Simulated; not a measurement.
# C20Li20, a composed functional: a self-consistent calculation at fixed positions

Program: an electronic-structure code (development build), plane waves with its own PAW datasets. The cell is a slab in vacuum. It was generated, and needn't be a real material.

## Input

Lengths are in Å, energies in eV and positions fractional. Keys for the starting density, mixing and convergence are left out.

```yaml
crystal:
  lattice:
    - [4.173095, 0.0, 0.0]
    - [-1.698036, 3.331521, 0.0]
    - [0.0, 0.0, 52.29472213]
  atoms:
    - { symbol: C, position: [0.05174, 0.273998, 0.18946486] }
    - { symbol: C, position: [0.952423, 0.738485, 0.2612665] }
    - { symbol: C, position: [0.821535, 0.176111, 0.33091999] }
    - { symbol: C, position: [0.704021, 0.670707, 0.40322658] }
    - { symbol: C, position: [0.562378, 0.039807, 0.47472809] }
    - { symbol: C, position: [0.498976, 0.527835, 0.546542] }
    - { symbol: C, position: [0.367089, 0.98282, 0.61161038] }
    - { symbol: C, position: [0.230772, 0.458796, 0.68333652] }
    - { symbol: C, position: [0.154371, 0.868883, 0.75746941] }
    - { symbol: C, position: [0.024986, 0.334943, 0.82545422] }
    - { symbol: C, position: [0.824832, 0.179012, 0.17208334] }
    - { symbol: C, position: [0.72669, 0.616514, 0.24289585] }
    - { symbol: C, position: [0.590289, 0.064248, 0.31379614] }
    - { symbol: C, position: [0.453684, 0.525073, 0.38449728] }
    - { symbol: C, position: [0.348271, 0.95796, 0.4542612] }
    - { symbol: C, position: [0.230323, 0.399961, 0.52635637] }
    - { symbol: C, position: [0.136412, 0.884139, 0.59674416] }
    - { symbol: C, position: [0.004498, 0.329332, 0.667484] }
    - { symbol: C, position: [0.877859, 0.732471, 0.73620404] }
    - { symbol: C, position: [0.781778, 0.191975, 0.80808874] }
    - { symbol: Li, position: [0.659132, 0.593277, 0.19848124] }
    - { symbol: Li, position: [0.525065, 0.051501, 0.27276515] }
    - { symbol: Li, position: [0.378117, 0.449271, 0.34295473] }
    - { symbol: Li, position: [0.284134, 0.881012, 0.41298859] }
    - { symbol: Li, position: [0.190223, 0.386732, 0.48236837] }
    - { symbol: Li, position: [0.02372, 0.767491, 0.55259665] }
    - { symbol: Li, position: [0.938551, 0.252916, 0.62302502] }
    - { symbol: Li, position: [0.847643, 0.7304, 0.69679549] }
    - { symbol: Li, position: [0.708908, 0.122632, 0.7643282] }
    - { symbol: Li, position: [0.585298, 0.592333, 0.8374597] }
    - { symbol: Li, position: [0.215059, 0.830592, 0.1625403] }
    - { symbol: Li, position: [0.127376, 0.31174, 0.23571616] }
    - { symbol: Li, position: [0.989414, 0.744378, 0.3048581] }
    - { symbol: Li, position: [0.862593, 0.198239, 0.37627938] }
    - { symbol: Li, position: [0.786036, 0.636534, 0.44514383] }
    - { symbol: Li, position: [0.63976, 0.097079, 0.51543724] }
    - { symbol: Li, position: [0.547978, 0.593651, 0.58915768] }
    - { symbol: Li, position: [0.410732, 0.98835, 0.6563912] }
    - { symbol: Li, position: [0.312019, 0.440433, 0.7283297] }
    - { symbol: Li, position: [0.144863, 0.899218, 0.80169054] }
kpoints:
  mp_grid: { grid: [5, 5, 1], shift: [0.0, 0.0, 0.0] }
magnetization:
  spin_polarized: false
scf:
  occupations: { method: methfessel_paxton, width: 0.0103 }
  lower_state_search: "off"
hamiltonian:
  pseudopotentials: { kind: paw }
  xc: { exchange: r2scan, correlation: pbesol }
efield:
  axis: 3
  dipole_correction: true
basis:
  ecutwfc: 500
```

## Result

- Free energy: -9160.3796 eV per cell, -229.0095 eV per atom (its zero depends on the PAW datasets)
- Energy extrapolated to zero smearing: -9160.3796 eV per cell
- Valence electrons: 140
- k-points at the start of the run: 13
- Spin: not polarised

Electrons near each atom are the smooth valence density's integral over a sphere (radii in Å: C 1.06, Li 1.40). The spheres may overlap, only waves up to 11 Å⁻¹ are summed, and the values aren't ionic charges.

| Atom | Electrons |
|---|---|
| C 1 | 4.27 |
| C 2 | 4.20 |
| C 3 | 4.28 |
| C 4 | 4.02 |
| C 5 | 4.04 |
| C 6 | 3.79 |
| C 7 | 4.52 |
| C 8 | 4.43 |
| C 9 | 3.68 |
| C 10 | 4.17 |
| C 11 | 4.26 |
| C 12 | 4.17 |
| C 13 | 4.27 |
| C 14 | 4.01 |
| C 15 | 4.05 |
| C 16 | 3.80 |
| C 17 | 4.49 |
| C 18 | 4.42 |
| C 19 | 3.71 |
| C 20 | 4.15 |
| Li 21 | 2.76 |
| Li 22 | 2.83 |
| Li 23 | 2.81 |
| Li 24 | 2.90 |
| Li 25 | 2.78 |
| Li 26 | 2.95 |
| Li 27 | 2.77 |
| Li 28 | 2.85 |
| Li 29 | 2.86 |
| Li 30 | 2.58 |
| Li 31 | 2.61 |
| Li 32 | 2.75 |
| Li 33 | 2.81 |
| Li 34 | 2.80 |
| Li 35 | 2.82 |
| Li 36 | 2.84 |
| Li 37 | 2.90 |
| Li 38 | 2.75 |
| Li 39 | 2.81 |
| Li 40 | 2.86 |

Long-wave Fourier components of the smooth valence density, as its integral over the cell times exp(-iG·r), in electrons:

| h k l | d, Å | Re | Im |
|---|---|---|---|
| 0 0 1 | 52.295 | -50.4 | -0.08 |
| 0 0 2 | 26.147 | -30.4 | -0.32 |
| 0 0 3 | 17.432 | -7.94 | 0.11 |
| 0 0 4 | 13.074 | 7.82 | -0.38 |
| 0 0 5 | 10.459 | 13.9 | 0.39 |
| 0 0 6 | 8.716 | 7.65 | 0.90 |
| 0 0 7 | 7.471 | -0.22 | -0.50 |
| 0 0 8 | 6.537 | -9.57 | -0.30 |
| 0 0 9 | 5.811 | -9.95 | -0.89 |
| 0 0 10 | 5.229 | -0.90 | 0.32 |
| 0 0 11 | 4.754 | 6.43 | 0.97 |
| 0 0 12 | 4.358 | 13.5 | 0.35 |
| 0 0 13 | 4.023 | 9.27 | 0.18 |
| 0 0 14 | 3.735 | -36.8 | -2.42 |

This state isn't known to be the ground state.
